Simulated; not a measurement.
# Sn2Rb4Au7, PBE: a self-consistent calculation at fixed positions

Program: an electronic-structure code (development build), plane waves with its own PAW datasets. The cell is strained, with displaced atoms. It was generated, and needn't be a real material.

## Input

Lengths are in Å, energies in eV and positions fractional. Keys for the starting density, mixing and convergence are left out.

```yaml
crystal:
  lattice:
    - [6.905983, -0.070643, -0.063042]
    - [-3.514171, 5.992146, 0.064531]
    - [-3.563268, 2.075275, 10.208241]
  atoms:
    - { symbol: Sn, position: [0.437529, 0.542699, 0.352113] }
    - { symbol: Sn, position: [0.562535, 0.459402, 0.645562] }
    - { symbol: Rb, position: [0.806591, 0.177613, 0.438655] }
    - { symbol: Rb, position: [0.188634, 0.802614, 0.562562] }
    - { symbol: Au, position: [0.001351, 0.005535, 0.007665] }
    - { symbol: Au, position: [0.785083, 0.214237, 0.769089] }
    - { symbol: Au, position: [0.789384, 0.809068, 0.769122] }
    - { symbol: Au, position: [0.186979, 0.203996, 0.76329] }
    - { symbol: Au, position: [0.214738, 0.782447, 0.233208] }
    - { symbol: Au, position: [0.806371, 0.779466, 0.23189] }
    - { symbol: Au, position: [0.219086, 0.206079, 0.237334] }
    - { symbol: Rb, position: [0.68253, 0.301137, 0.054989] }
    - { symbol: Rb, position: [0.329473, 0.695904, 0.949398] }
kpoints:
  mp_grid: { grid: [3, 3, 2], shift: [0.5, 0.0, 0.5] }
magnetization:
  spin_polarized: false
scf:
  occupations: { method: fermi_dirac }
  lower_state_search: "off"
hamiltonian:
  pseudopotentials: { kind: paw }
  xc: pbe
basis:
  ecutwfc: 420
```

## Result

- Free energy: -117167.5366 eV per cell, -9012.8874 eV per atom (its zero depends on the PAW datasets)
- Energy extrapolated to zero smearing: -117167.4787 eV per cell
- Valence electrons: 197
- k-points at the start of the run: 9
- Spin: not polarised

Electrons near each atom are the smooth valence density's integral over a sphere (radii in Å: Sn 1.40, Rb 1.40, Au 1.40). The spheres may overlap, only waves up to 11 Å⁻¹ are summed, and the values aren't ionic charges.

| Atom | Electrons |
|---|---|
| Sn 1 | 12.38 |
| Sn 2 | 12.31 |
| Rb 3 | 7.44 |
| Rb 4 | 7.44 |
| Au 5 | 17.76 |
| Au 6 | 17.83 |
| Au 7 | 17.83 |
| Au 8 | 17.81 |
| Au 9 | 17.84 |
| Au 10 | 17.81 |
| Au 11 | 17.84 |
| Rb 12 | 7.44 |
| Rb 13 | 7.44 |

Long-wave Fourier components of the smooth valence density, as its integral over the cell times exp(-iG·r), in electrons:

| h k l | d, Å | Re | Im |
|---|---|---|---|
| 0 0 1 | 10.164 | 13.8 | -1.19 |
| 1 -1 -1 | 5.936 | 18.3 | 1.11 |
| 0 1 0 | 5.834 | 19.8 | -0.17 |
| 1 0 0 | 5.802 | 20.2 | 0.24 |
| 0 1 1 | 5.567 | 52.1 | 2.45 |
| 1 -1 0 | 5.565 | 50.9 | 1.44 |
| 1 0 -1 | 5.538 | 53.4 | 0.44 |
| 0 0 2 | 5.082 | -64.3 | -1.20 |
| 1 -1 -2 | 4.777 | -6.80 | 2.00 |
| 0 1 -1 | 4.669 | -4.72 | -2.33 |
| 1 0 1 | 4.654 | -9.23 | 1.90 |
| 0 1 2 | 4.284 | 0.31 | 0.03 |
| 1 0 -2 | 4.270 | -4.12 | 1.83 |
| 1 -1 1 | 4.242 | -1.32 | 0.05 |

This state isn't known to be the ground state.
